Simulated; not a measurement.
# Lu6As2, revPBE: a self-consistent calculation at fixed positions

Program: an electronic-structure code (development build), plane waves with its own PAW datasets. The cell is a known structure type with other elements put in, then strained and with its atoms displaced. It was generated, and needn't be a real material.

## Input

Lengths are in Å, energies in eV and positions fractional. Keys for the starting density, mixing and convergence are left out.

```yaml
crystal:
  lattice:
    - [5.151057, 0.025174, -0.00362]
    - [-2.553728, 4.48211, -0.000344]
    - [-0.00647, -0.004446, 9.280725]
  atoms:
    - { symbol: Lu, position: [0.992134, 0.967864, 0.274291] }
    - { symbol: Lu, position: [0.016749, 0.040397, 0.751878] }
    - { symbol: Lu, position: [0.297045, 0.642813, 0.586248] }
    - { symbol: Lu, position: [0.60703, 0.288323, 0.076435] }
    - { symbol: Lu, position: [0.305558, 0.608205, 0.962741] }
    - { symbol: Lu, position: [0.678284, 0.362483, 0.437597] }
    - { symbol: As, position: [0.315492, 0.701364, 0.270812] }
    - { symbol: As, position: [0.665075, 0.348097, 0.74673] }
kpoints:
  mp_grid: { grid: [4, 4, 2], shift: [0.5, 0.5, 0.5] }
magnetization:
  spin_polarized: false
scf:
  occupations: { method: fermi_dirac, width: 0.1119 }
  lower_state_search: "off"
hamiltonian:
  pseudopotentials: { kind: paw }
  xc: revpbe
basis:
  ecutwfc: 420
```

## Result

- Free energy: -98168.9156 eV per cell, -12271.1144 eV per atom (its zero depends on the PAW datasets)
- Energy extrapolated to zero smearing: -98168.7078 eV per cell
- Valence electrons: 180
- k-points at the start of the run: 16
- Spin: not polarised

Electrons near each atom are the smooth valence density's integral over a sphere (radii in Å: Lu 1.40, As 1.40). The spheres may overlap, only waves up to 11 Å⁻¹ are summed, and the values aren't ionic charges.

| Atom | Electrons |
|---|---|
| Lu 1 | 22.89 |
| Lu 2 | 22.84 |
| Lu 3 | 22.88 |
| Lu 4 | 22.88 |
| Lu 5 | 22.87 |
| Lu 6 | 22.90 |
| As 7 | 14.11 |
| As 8 | 14.04 |

Long-wave Fourier components of the smooth valence density, as its integral over the cell times exp(-iG·r), in electrons:

| h k l | d, Å | Re | Im |
|---|---|---|---|
| 0 0 1 | 9.281 | -3.63 | -1.91 |
| 0 0 2 | 4.640 | -10.1 | -1.93 |
| 0 1 0 | 4.495 | -17.8 | -5.99 |
| 1 0 0 | 4.488 | -8.14 | -9.57 |
| 1 -1 0 | 4.450 | -8.66 | -4.37 |
| 0 1 -1 | 4.047 | -3.13 | -0.04 |
| 0 1 1 | 4.044 | 5.56 | -12.5 |
| 1 0 -1 | 4.043 | -18.2 | -11.1 |
| 1 0 1 | 4.038 | -0.81 | -1.66 |
| 1 -1 -1 | 4.014 | 17.3 | 0.92 |
| 1 -1 1 | 4.012 | -13.5 | 8.56 |
| 0 1 -2 | 3.230 | -51.6 | -7.04 |
| 1 0 -2 | 3.229 | -39.5 | -16.6 |
| 0 1 2 | 3.227 | -54.2 | 0.91 |

This state isn't known to be the ground state.
